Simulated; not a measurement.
# Ga2CaAl2, PBE: a self-consistent calculation at fixed positions

Program: an electronic-structure code (development build), plane waves with its own PAW datasets. The cell is strained, with displaced atoms. It was generated, and needn't be a real material.

## Input

Lengths are in Å, energies in eV and positions fractional. Keys for the starting density, mixing and convergence are left out.

```yaml
crystal:
  lattice:
    - [-0.001909, 4.304604, 0.102156]
    - [4.289393, -0.001909, -0.01713]
    - [2.165795, 2.019831, -5.582784]
  atoms:
    - { symbol: Ga, position: [0.394687, 0.417641, 0.20653] }
    - { symbol: Ga, position: [0.631432, 0.598506, 0.826734] }
    - { symbol: Ca, position: [0.008514, 0.064735, 0.980534] }
    - { symbol: Al, position: [0.716711, 0.242431, 0.487849] }
    - { symbol: Al, position: [0.30496, 0.752869, 0.460373] }
kpoints:
  mp_grid: { grid: [5, 5, 3], shift: [0.0, 0.0, 0.5] }
magnetization:
  spin_polarized: false
scf:
  occupations: { method: fermi_dirac, width: 0.0824 }
  lower_state_search: "off"
hamiltonian:
  pseudopotentials: { kind: paw }
  xc: pbe
basis:
  ecutwfc: 420
```

## Result

- Free energy: -10458.4099 eV per cell, -2091.6820 eV per atom (its zero depends on the PAW datasets)
- Energy extrapolated to zero smearing: -10458.3879 eV per cell
- Valence electrons: 42
- k-points at the start of the run: 38
- Spin: not polarised

Electrons near each atom are the smooth valence density's integral over a sphere (radii in Å: Ga 1.40, Ca 1.40, Al 1.40). The spheres may overlap, only waves up to 11 Å⁻¹ are summed, and the values aren't ionic charges.

| Atom | Electrons |
|---|---|
| Ga 1 | 12.45 |
| Ga 2 | 12.23 |
| Ca 3 | 8.46 |
| Al 4 | 1.96 |
| Al 5 | 1.99 |

Long-wave Fourier components of the smooth valence density, as its integral over the cell times exp(-iG·r), in electrons:

| h k l | d, Å | Re | Im |
|---|---|---|---|
| 0 0 1 | 5.620 | 12.8 | -0.50 |
| 1 0 0 | 4.082 | -9.14 | 0.94 |
| 0 1 1 | 4.018 | -10.0 | 0.69 |
| 0 1 0 | 3.997 | -11.2 | -1.85 |
| 1 0 1 | 3.955 | -11.1 | 3.99 |
| 1 -1 0 | 3.038 | 22.3 | 1.48 |
| 1 1 1 | 3.036 | 22.0 | -6.29 |
| 1 0 -1 | 2.893 | 12.1 | -0.91 |
| 0 1 2 | 2.833 | 9.34 | -2.00 |
| 0 1 -1 | 2.811 | 7.79 | -2.52 |
| 0 0 2 | 2.810 | -6.81 | 4.15 |
| 1 0 2 | 2.762 | 6.21 | 0.62 |
| 1 -1 -1 | 2.717 | 8.88 | 1.31 |
| 1 1 0 | 2.703 | 9.41 | -2.82 |

This state isn't known to be the ground state.
